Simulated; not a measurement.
# Er, PBE: a self-consistent calculation at fixed positions

Program: an electronic-structure code (development build), plane waves with its own PAW datasets. The cell is a known structure type with other elements put in, then strained and with its atoms displaced. It was generated, and needn't be a real material.

## Input

Lengths are in Å, energies in eV and positions fractional. Keys for the starting density, mixing and convergence are left out.

```yaml
crystal:
  lattice:
    - [0.030078, 2.603457, 2.611683]
    - [2.609503, 0.003856, 2.637906]
    - [2.585273, 2.60545, 0.028086]
  atoms:
    - { symbol: Er, position: [0.036011, 0.949153, 0.983992] }
kpoints:
  mp_grid: { grid: [6, 6, 6], shift: [0.0, 0.5, 0.0] }
magnetization:
  spin_polarized: false
scf:
  occupations: { method: fermi_dirac }
  lower_state_search: "off"
hamiltonian:
  pseudopotentials: { kind: paw }
  xc: pbe
basis:
  ecutwfc: 420
```

## Result

- Free energy: -12086.1752 eV per cell, -12086.1752 eV per atom (its zero depends on the PAW datasets)
- Energy extrapolated to zero smearing: -12085.8973 eV per cell
- Valence electrons: 22
- k-points at the start of the run: 108
- Spin: not polarised

Electrons near each atom are the smooth valence density's integral over a sphere (radii in Å: Er 1.40). The spheres may overlap, only waves up to 11 Å⁻¹ are summed, and the values aren't ionic charges.

| Atom | Electrons |
|---|---|
| Er 1 | 19.96 |

Long-wave Fourier components of the smooth valence density, as its integral over the cell times exp(-iG·r), in electrons:

| h k l | d, Å | Re | Im |
|---|---|---|---|
| 1 1 1 | 3.024 | 14.3 | 2.81 |
| 0 1 0 | 3.018 | 13.8 | 4.58 |
| 0 0 1 | 2.981 | 14.4 | 1.45 |
| 1 0 0 | 2.978 | 14.1 | -3.24 |
| 1 1 0 | 2.610 | 13.2 | 1.23 |
| 1 0 1 | 2.603 | 13.1 | -1.66 |
| 0 1 1 | 2.582 | 12.0 | 5.37 |
| 1 2 1 | 1.855 | 8.23 | 4.64 |
| 2 1 1 | 1.844 | 9.36 | -0.30 |
| 0 1 -1 | 1.842 | 9.13 | 2.03 |
| 1 1 2 | 1.835 | 8.90 | 2.70 |
| 1 -1 0 | 1.831 | 7.93 | -4.82 |
| 1 0 -1 | 1.817 | 8.70 | -2.95 |
| 2 2 1 | 1.582 | 7.11 | 2.10 |

This state isn't known to be the ground state.
